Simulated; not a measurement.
# BF3, BLYP: a self-consistent calculation at fixed positions

Program: an electronic-structure code (development build), plane waves with its own PAW datasets. The system is an isolated atom, molecule or cluster in a periodic box.

## Input

Lengths are in Å, energies in eV and positions fractional. Keys for the starting density, mixing and convergence are left out.

```yaml
crystal:
  lattice:
    - [12.374557, 0.0, 0.0]
    - [0.0, 10.306744, 0.0]
    - [0.0, 0.0, 12.078922]
  atoms:
    - { symbol: B, position: [0.495700785, 0.499062006, 0.465497351] }
    - { symbol: F, position: [0.404609309, 0.51421504, 0.417730682] }
    - { symbol: F, position: [0.595390691, 0.48578496, 0.414512238] }
    - { symbol: F, position: [0.51265864, 0.501474689, 0.585487762] }
kpoints:
  mp_grid: { grid: [1, 1, 1], shift: [0.0, 0.0, 0.0] }
magnetization:
  spin_polarized: false
scf:
  occupations: { method: methfessel_paxton, width: 0.0684 }
  lower_state_search: "off"
hamiltonian:
  pseudopotentials: { kind: paw }
  xc: blyp
basis:
  ecutwfc: 420
```

## Result

- Free energy: -2591.4769 eV per cell, -647.8692 eV per atom (its zero depends on the PAW datasets)
- Energy extrapolated to zero smearing: -2591.4769 eV per cell
- Valence electrons: 24
- k-points at the start of the run: 1
- Spin: not polarised

Electrons near each atom are the smooth valence density's integral over a sphere (radii in Å: B 1.15, F 0.96). The spheres may overlap, only waves up to 11 Å⁻¹ are summed, and the values aren't ionic charges.

| Atom | Electrons |
|---|---|
| B 1 | 5.44 |
| F 2 | 6.85 |
| F 3 | 6.77 |
| F 4 | 6.72 |

Long-wave Fourier components of the smooth valence density, as its integral over the cell times exp(-iG·r), in electrons:

| h k l | d, Å | Re | Im |
|---|---|---|---|
| 1 0 0 | 12.375 | -21.0 | 0.55 |
| 0 0 1 | 12.079 | -20.5 | -3.92 |
| 0 1 0 | 10.307 | -23.3 | 0.05 |
| 1 0 1 | 8.644 | 17.7 | 2.22 |
| 1 0 -1 | 8.644 | 18.1 | -3.06 |
| 1 1 0 | 7.920 | 21.0 | -0.58 |
| 1 -1 0 | 7.920 | 19.7 | -0.48 |
| 0 1 1 | 7.840 | 19.8 | 3.74 |
| 0 1 -1 | 7.840 | 19.9 | -3.83 |
| 1 1 1 | 6.623 | -17.7 | -2.43 |
| 1 1 -1 | 6.623 | -18.2 | 3.34 |
| 1 -1 1 | 6.623 | -16.6 | -1.84 |
| 1 -1 -1 | 6.623 | -17.0 | 2.55 |
| 2 0 0 | 6.187 | 13.4 | -1.03 |

This state isn't known to be the ground state.
